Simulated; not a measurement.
# Mo2Ta2N2, PBE: a self-consistent calculation at fixed positions

Program: an electronic-structure code (development build), plane waves with its own PAW datasets. The cell is strained, with displaced atoms. It was generated, and needn't be a real material.

## Input

Lengths are in Å, energies in eV and positions fractional. Keys for the starting density, mixing and convergence are left out.

```yaml
crystal:
  lattice:
    - [3.062049, 0.015404, -0.000221]
    - [0.015404, 3.089464, -0.02267]
    - [-0.000559, -0.057392, 7.817296]
  atoms:
    - { symbol: Mo, position: [0.002117, 0.509331, 0.906473] }
    - { symbol: Mo, position: [0.494691, 0.995948, 0.092533] }
    - { symbol: Ta, position: [0.007492, 0.513922, 0.335506] }
    - { symbol: Ta, position: [0.499501, 0.0072, 0.669372] }
    - { symbol: "N", position: [0.98972, 0.489107, 0.618654] }
    - { symbol: "N", position: [0.506271, 0.982985, 0.379005] }
kpoints:
  mp_grid: { grid: [6, 6, 3], shift: [0.5, 0.0, 0.0] }
magnetization:
  spin_polarized: false
scf:
  occupations: { method: fermi_dirac }
  lower_state_search: "off"
hamiltonian:
  pseudopotentials: { kind: paw }
  xc: pbe
basis:
  ecutwfc: 420
```

## Result

- Free energy: -30548.9750 eV per cell, -5091.4958 eV per atom (its zero depends on the PAW datasets)
- Energy extrapolated to zero smearing: -30548.9538 eV per cell
- Valence electrons: 64
- k-points at the start of the run: 54
- Spin: not polarised

Electrons near each atom are the smooth valence density's integral over a sphere (radii in Å: Mo 1.40, Ta 1.40, N 1.02). The spheres may overlap, only waves up to 11 Å⁻¹ are summed, and the values aren't ionic charges.

| Atom | Electrons |
|---|---|
| Mo 1 | 13.07 |
| Mo 2 | 13.05 |
| Ta 3 | 11.53 |
| Ta 4 | 11.50 |
| N 5 | 5.08 |
| N 6 | 5.08 |

Long-wave Fourier components of the smooth valence density, as its integral over the cell times exp(-iG·r), in electrons:

| h k l | d, Å | Re | Im |
|---|---|---|---|
| 0 0 1 | 7.817 | 2.87 | 0.19 |
| 0 0 2 | 3.908 | -0.39 | 0.32 |
| 0 1 0 | 3.089 | 0.02 | 1.10 |
| 1 0 0 | 3.062 | -0.01 | -0.35 |
| 0 1 -1 | 2.887 | -0.77 | 2.05 |
| 0 1 1 | 2.859 | 1.22 | -1.47 |
| 1 0 -1 | 2.851 | 0.16 | -2.15 |
| 1 0 1 | 2.851 | -0.59 | 1.38 |
| 0 0 3 | 2.606 | 12.1 | -0.44 |
| 0 1 -2 | 2.441 | 0.99 | 14.1 |
| 1 0 -2 | 2.410 | 0.12 | -13.6 |
| 1 0 2 | 2.410 | 0.43 | 13.7 |
| 0 1 2 | 2.406 | -1.52 | -13.5 |
| 1 1 0 | 2.186 | -23.0 | 0.31 |

This state isn't known to be the ground state.
